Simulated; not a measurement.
# Th2TeN2, PBE: a self-consistent calculation at fixed positions

Program: an electronic-structure code (development build), plane waves with its own PAW datasets. The cell is strained, with displaced atoms. It was generated, and needn't be a real material.

## Input

Lengths are in Å, energies in eV and positions fractional. Keys for the starting density, mixing and convergence are left out.

```yaml
crystal:
  lattice:
    - [0.067106, 4.074996, 0.029701]
    - [4.196814, 0.067106, -0.068946]
    - [2.241545, 2.023842, -6.401339]
  atoms:
    - { symbol: Th, position: [0.388492, 0.342923, 0.302982] }
    - { symbol: Th, position: [0.571448, 0.657139, 0.705491] }
    - { symbol: Te, position: [0.943619, 0.01777, 0.987027] }
    - { symbol: "N", position: [0.186847, 0.77019, 0.533104] }
    - { symbol: "N", position: [0.713885, 0.268784, 0.535518] }
kpoints:
  mp_grid: { grid: [5, 5, 3], shift: [0.5, 0.0, 0.0] }
magnetization:
  spin_polarized: false
scf:
  occupations: { method: cold, width: 0.0281 }
  lower_state_search: "off"
hamiltonian:
  pseudopotentials: { kind: paw }
  xc: pbe
basis:
  ecutwfc: 420
```

## Result

- Free energy: -34222.6324 eV per cell, -6844.5265 eV per atom (its zero depends on the PAW datasets)
- Energy extrapolated to zero smearing: -34222.6324 eV per cell
- Valence electrons: 50
- k-points at the start of the run: 38
- Spin: not polarised

Electrons near each atom are the smooth valence density's integral over a sphere (radii in Å: Th 1.40, Te 1.40, N 1.02). The spheres may overlap, only waves up to 11 Å⁻¹ are summed, and the values aren't ionic charges.

| Atom | Electrons |
|---|---|
| Th 1 | 8.55 |
| Th 2 | 8.78 |
| Te 3 | 14.23 |
| N 4 | 4.90 |
| N 5 | 4.87 |

Long-wave Fourier components of the smooth valence density, as its integral over the cell times exp(-iG·r), in electrons:

| h k l | d, Å | Re | Im |
|---|---|---|---|
| 0 0 1 | 6.378 | -0.83 | 3.39 |
| 0 1 1 | 4.024 | 4.04 | -0.23 |
| 0 1 0 | 3.944 | 4.98 | -1.23 |
| 1 0 0 | 3.898 | 1.60 | 3.01 |
| 1 0 1 | 3.863 | 6.61 | 4.40 |
| 0 0 2 | 3.189 | 9.45 | -1.14 |
| 0 1 2 | 3.038 | 16.9 | 0.06 |
| 1 1 1 | 2.971 | 9.02 | 3.88 |
| 1 0 -1 | 2.965 | 14.3 | 3.25 |
| 0 1 -1 | 2.936 | 16.1 | -1.53 |
| 1 0 2 | 2.919 | 15.9 | 4.98 |
| 1 -1 0 | 2.875 | 8.35 | 1.98 |
| 1 1 2 | 2.706 | 10.4 | 1.59 |
| 1 1 0 | 2.680 | 14.5 | 3.17 |

This state isn't known to be the ground state.
